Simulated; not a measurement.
# Li3Au, a composed functional: a self-consistent calculation at fixed positions

Program: an electronic-structure code (development build), plane waves with its own PAW datasets. The cell is strained, with displaced atoms. It was generated, and needn't be a real material.

## Input

Lengths are in Å, energies in eV and positions fractional. Keys for the starting density, mixing and convergence are left out.

```yaml
crystal:
  lattice:
    - [-0.021315, 3.196129, 3.15711]
    - [3.280709, -0.049791, 3.185586]
    - [3.224265, 3.168161, 0.006653]
  atoms:
    - { symbol: Li, position: [0.24572, 0.26268, 0.253561] }
    - { symbol: Li, position: [0.760783, 0.748187, 0.733165] }
    - { symbol: Li, position: [0.489739, 0.520779, 0.491526] }
    - { symbol: Au, position: [0.002335, 0.000419, 0.991099] }
kpoints:
  mp_grid: { grid: [5, 5, 5], shift: [0.5, 0.0, 0.5] }
magnetization:
  spin_polarized: false
scf:
  occupations: { method: fermi_dirac, width: 0.0556 }
  lower_state_search: "off"
hamiltonian:
  pseudopotentials: { kind: paw }
  xc: { exchange: r2scan, correlation: pbesol }
basis:
  ecutwfc: 500
```

## Result

- Free energy: -13795.3043 eV per cell, -3448.8261 eV per atom (its zero depends on the PAW datasets)
- Energy extrapolated to zero smearing: -13795.2949 eV per cell
- Valence electrons: 28
- k-points at the start of the run: 63
- Spin: not polarised

Electrons near each atom are the smooth valence density's integral over a sphere (radii in Å: Li 1.40, Au 1.40). The spheres may overlap, only waves up to 11 Å⁻¹ are summed, and the values aren't ionic charges.

| Atom | Electrons |
|---|---|
| Li 1 | 2.72 |
| Li 2 | 2.72 |
| Li 3 | 2.54 |
| Au 4 | 17.83 |

Long-wave Fourier components of the smooth valence density, as its integral over the cell times exp(-iG·r), in electrons:

| h k l | d, Å | Re | Im |
|---|---|---|---|
| 0 1 0 | 3.760 | 11.7 | 0.24 |
| 1 0 0 | 3.716 | 12.0 | -0.34 |
| 1 1 1 | 3.684 | 11.9 | 0.56 |
| 0 0 1 | 3.675 | 11.4 | 0.65 |
| 0 1 1 | 3.262 | 10.6 | 0.50 |
| 1 0 1 | 3.206 | 10.5 | 0.65 |
| 1 1 0 | 3.168 | 10.4 | -0.12 |
| 1 -1 0 | 2.315 | 13.5 | 0.24 |
| 1 2 1 | 2.285 | 13.3 | -0.06 |
| 0 1 -1 | 2.261 | 13.2 | -1.02 |
| 1 0 -1 | 2.260 | 13.2 | -0.78 |
| 1 1 2 | 2.260 | 13.1 | 0.95 |
| 2 1 1 | 2.246 | 13.1 | 0.18 |
| 0 2 1 | 1.979 | 5.90 | 0.65 |

This state isn't known to be the ground state.
